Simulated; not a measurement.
# ZnTe, a composed functional: a self-consistent calculation at fixed positions

Program: an electronic-structure code (development build), plane waves with its own PAW datasets. The cell is a crystal's, with a point defect. It was generated, and needn't be a real material.

## Input

Lengths are in Å, energies in eV and positions fractional. Keys for the starting density, mixing and convergence are left out.

```yaml
crystal:
  lattice:
    - [-0.004247, 3.049656, 3.044024]
    - [3.064281, -0.011333, 3.05111]
    - [3.064837, 3.057299, -0.01189]
  atoms:
    - { symbol: Zn, position: [0.998902, 0.030522, 0.948772] }
    - { symbol: Te, position: [0.234291, 0.242631, 0.255962] }
kpoints:
  mp_grid: { grid: [5, 5, 5], shift: [0.5, 0.0, 0.5] }
magnetization:
  spin_polarized: false
scf:
  occupations: { method: fermi_dirac }
  lower_state_search: "off"
hamiltonian:
  pseudopotentials: { kind: paw }
  xc:
    exchange: { pbe: { weight: 1.0, kappa: 1.028, mu: 0.1197 } }
    correlation: pbe
basis:
  ecutwfc: 420
```

## Result

- Free energy: -10164.1804 eV per cell, -5082.0902 eV per atom (its zero depends on the PAW datasets)
- Energy extrapolated to zero smearing: -10164.1804 eV per cell
- Valence electrons: 28
- k-points at the start of the run: 63
- Spin: not polarised

Electrons near each atom are the smooth valence density's integral over a sphere (radii in Å: Zn 1.40, Te 1.40). The spheres may overlap, only waves up to 11 Å⁻¹ are summed, and the values aren't ionic charges.

| Atom | Electrons |
|---|---|
| Zn 1 | 11.25 |
| Te 2 | 14.22 |

Long-wave Fourier components of the smooth valence density, as its integral over the cell times exp(-iG·r), in electrons:

| h k l | d, Å | Re | Im |
|---|---|---|---|
| 0 0 1 | 3.541 | 8.24 | -7.83 |
| 0 1 0 | 3.540 | 9.44 | -12.4 |
| 1 0 0 | 3.529 | 10.2 | -10.6 |
| 1 1 1 | 3.522 | 7.86 | 11.8 |
| 0 1 1 | 3.067 | -1.14 | 1.02 |
| 1 0 1 | 3.059 | -1.50 | 2.16 |
| 1 1 0 | 3.054 | -1.10 | -2.94 |
| 0 1 -1 | 2.168 | 12.5 | -2.82 |
| 1 -1 0 | 2.167 | 13.3 | 1.70 |
| 1 0 -1 | 2.166 | 13.0 | -1.23 |
| 1 1 2 | 2.164 | 12.6 | 3.48 |
| 1 2 1 | 2.162 | 13.3 | 0.63 |
| 2 1 1 | 2.154 | 13.1 | 2.31 |
| 0 1 2 | 1.849 | 5.46 | 7.93 |

This state isn't known to be the ground state.
